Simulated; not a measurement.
# K2Mn4O6, PBE +U: a self-consistent calculation at fixed positions

Program: an electronic-structure code (development build), plane waves with its own PAW datasets. The cell is a known structure type with other elements put in, at an estimated volume. It was generated, and needn't be a real material.

## Input

Lengths are in Å, energies in eV and positions fractional. Keys for the starting density, mixing and convergence are left out.

```yaml
crystal:
  lattice:
    - [0.0, 0.0, 7.15535233]
    - [0.0, -4.41669686, 0.0]
    - [5.52313719, 2.20834843, -1.78883808]
  atoms:
    - { symbol: K, position: [0.25, 0.0, 0.0] }
    - { symbol: K, position: [0.75, 0.0, 0.0] }
    - { symbol: Mn, position: [0.09415, 0.6883, 0.3766] }
    - { symbol: Mn, position: [0.59415, 0.6883, 0.3766] }
    - { symbol: Mn, position: [0.40585, 0.3117, 0.6234] }
    - { symbol: Mn, position: [0.90585, 0.3117, 0.6234] }
    - { symbol: O, position: [0.1015, 0.203, 0.406] }
    - { symbol: O, position: [0.6015, 0.203, 0.406] }
    - { symbol: O, position: [0.3985, 0.797, 0.594] }
    - { symbol: O, position: [0.8985, 0.797, 0.594] }
    - { symbol: O, position: [0.0, 0.5, 0.0] }
    - { symbol: O, position: [0.5, 0.5, 0.0] }
kpoints:
  mp_grid: { grid: [3, 5, 3], shift: [0.5, 0.5, 0.0] }
magnetization:
  spin_polarized: true
scf:
  occupations: { method: fermi_dirac }
hamiltonian:
  pseudopotentials: { kind: paw }
  xc: pbe
  hubbard:
    projectors: all-electron-ortho-atomic
    sites: [{ species: Mn, l: d, u_eff: 6.17 }]
basis:
  ecutwfc: 420
```

## Result

- Free energy: -22071.2159 eV per cell, -1839.2680 eV per atom (its zero depends on the PAW datasets)
- Energy extrapolated to zero smearing: -22071.1328 eV per cell
- Valence electrons: 114
- k-points at the start of the run: 23
- Spin: collinear
- Total spin moment of the cell: about 18.0 μB

Electrons near each atom are the smooth valence density's integral over a sphere (radii in Å: K 1.40, Mn 1.40, O 0.95). The spheres may overlap, only waves up to 11 Å⁻¹ are summed, and the values aren't ionic charges. The spin moments are the program's own, from other spheres that don't overlap.

| Atom | Electrons | Spin moment, μB |
|---|---|---|
| K 1 | 7.89 | 0.01 |
| K 2 | 7.89 | 0.01 |
| Mn 3 | 14.09 | 4.06 |
| Mn 4 | 14.09 | 4.06 |
| Mn 5 | 14.09 | 4.06 |
| Mn 6 | 14.09 | 4.06 |
| O 7 | 5.62 | -0.11 |
| O 8 | 5.62 | -0.11 |
| O 9 | 5.62 | -0.11 |
| O 10 | 5.62 | -0.11 |
| O 11 | 5.56 | -0.26 |
| O 12 | 5.56 | -0.26 |

Long-wave Fourier components of the smooth valence density, as its integral over the cell times exp(-iG·r), in electrons:

| h k l | d, Å | Re | Im |
|---|---|---|---|
| 0 0 1 | 5.523 | -29.9 | 0.00 |
| 0 1 0 | 4.101 | -9.64 | 0.00 |
| 0 1 -1 | 4.101 | -9.64 | 0.00 |
| 2 0 0 | 3.404 | 20.9 | 0.00 |
| 2 0 -1 | 3.404 | 20.9 | 0.00 |
| 0 1 1 | 2.828 | 23.8 | 0.00 |
| 0 1 -2 | 2.828 | 23.8 | 0.00 |
| 2 1 -1 | 2.780 | -40.0 | 0.00 |
| 2 -1 0 | 2.780 | -40.0 | 0.00 |
| 0 0 2 | 2.762 | 25.4 | 0.00 |
| 2 0 1 | 2.566 | -47.2 | 0.00 |
| 2 0 -2 | 2.566 | -47.2 | 0.00 |
| 2 1 0 | 2.483 | -2.90 | 0.00 |
| 2 -1 1 | 2.483 | -2.90 | 0.00 |

This state isn't known to be the ground state.
